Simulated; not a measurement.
# Bi2Fe2O6, PBE: a self-consistent calculation at fixed positions

Program: an electronic-structure code (development build), plane waves with its own PAW datasets. The cell matches entry 2102916 of the Crystallography Open Database, at 1.007 times its volume per atom.

## Input

Lengths are in Å, energies in eV and positions fractional. Keys for the starting density, mixing and convergence are left out.

```yaml
crystal:
  lattice:
    - [2.80883125, 1.62168237, 4.66277534]
    - [-2.80883125, 1.62168237, 4.66277534]
    - [0.0, -3.24335472, 4.66277534]
  atoms:
    - { symbol: Bi, position: [0.0, 0.0, 0.0] }
    - { symbol: Bi, position: [0.5, 0.5, 0.5] }
    - { symbol: Fe, position: [0.22182, 0.22182, 0.22182] }
    - { symbol: Fe, position: [0.72182, 0.72182, 0.72182] }
    - { symbol: O, position: [0.40214, 0.52234, 0.93644] }
    - { symbol: O, position: [0.93644, 0.40214, 0.52234] }
    - { symbol: O, position: [0.52234, 0.93644, 0.40214] }
    - { symbol: O, position: [0.43644, 0.02234, 0.90214] }
    - { symbol: O, position: [0.02234, 0.90214, 0.43644] }
    - { symbol: O, position: [0.90214, 0.43644, 0.02234] }
  symmetry: { detect: false, time_reversal: true }
kpoints:
  mp_grid: { grid: [4, 4, 4], shift: [0.5, 0.5, 0.5] }
magnetization:
  spin_polarized: true
scf:
  occupations: { method: fermi_dirac }
  lower_state_search: "off"
hamiltonian:
  pseudopotentials: { kind: paw }
  xc: pbe
basis:
  ecutwfc: 420
```

## Result

- Free energy: -37155.9601 eV per cell, -3715.5960 eV per atom (its zero depends on the PAW datasets)
- Energy extrapolated to zero smearing: -37155.9564 eV per cell
- Valence electrons: 98
- k-points at the start of the run: 32
- Spin: collinear
- Total spin moment of the cell: about 0.0 μB

Electrons near each atom are the smooth valence density's integral over a sphere (radii in Å: Bi 1.40, Fe 1.40, O 0.95). The spheres may overlap, only waves up to 11 Å⁻¹ are summed, and the values aren't ionic charges. The spin moments are the program's own, from other spheres that don't overlap.

| Atom | Electrons | Spin moment, μB |
|---|---|---|
| Bi 1 | 12.60 | 0.00 |
| Bi 2 | 12.60 | 0.00 |
| Fe 3 | 15.83 | -3.49 |
| Fe 4 | 15.83 | 3.49 |
| O 5 | 5.65 | -0.07 |
| O 6 | 5.65 | -0.07 |
| O 7 | 5.65 | -0.07 |
| O 8 | 5.65 | 0.07 |
| O 9 | 5.65 | 0.07 |
| O 10 | 5.65 | 0.07 |

Long-wave Fourier components of the smooth valence density, as its integral over the cell times exp(-iG·r), in electrons:

| h k l | d, Å | Re | Im |
|---|---|---|---|
| 1 1 0 | 3.994 | -10.3 | -15.5 |
| 0 1 1 | 3.994 | -10.3 | -15.5 |
| 1 0 1 | 3.994 | -10.3 | -15.5 |
| 1 2 1 | 2.840 | 26.7 | 8.13 |
| 2 1 1 | 2.840 | 26.7 | 8.13 |
| 1 1 2 | 2.840 | 26.7 | 8.13 |
| 1 -1 0 | 2.809 | 26.7 | 0.00 |
| 0 1 -1 | 2.809 | 26.7 | 0.00 |
| 1 0 -1 | 2.809 | 26.7 | 0.00 |
| 1 2 0 | 2.406 | -8.20 | 6.79 |
| 2 1 0 | 2.406 | 8.20 | -6.79 |
| 0 2 1 | 2.406 | 8.20 | -6.79 |
| 2 0 1 | 2.406 | -8.20 | 6.79 |
| 0 1 2 | 2.406 | -8.20 | 6.79 |

This state isn't known to be the ground state.
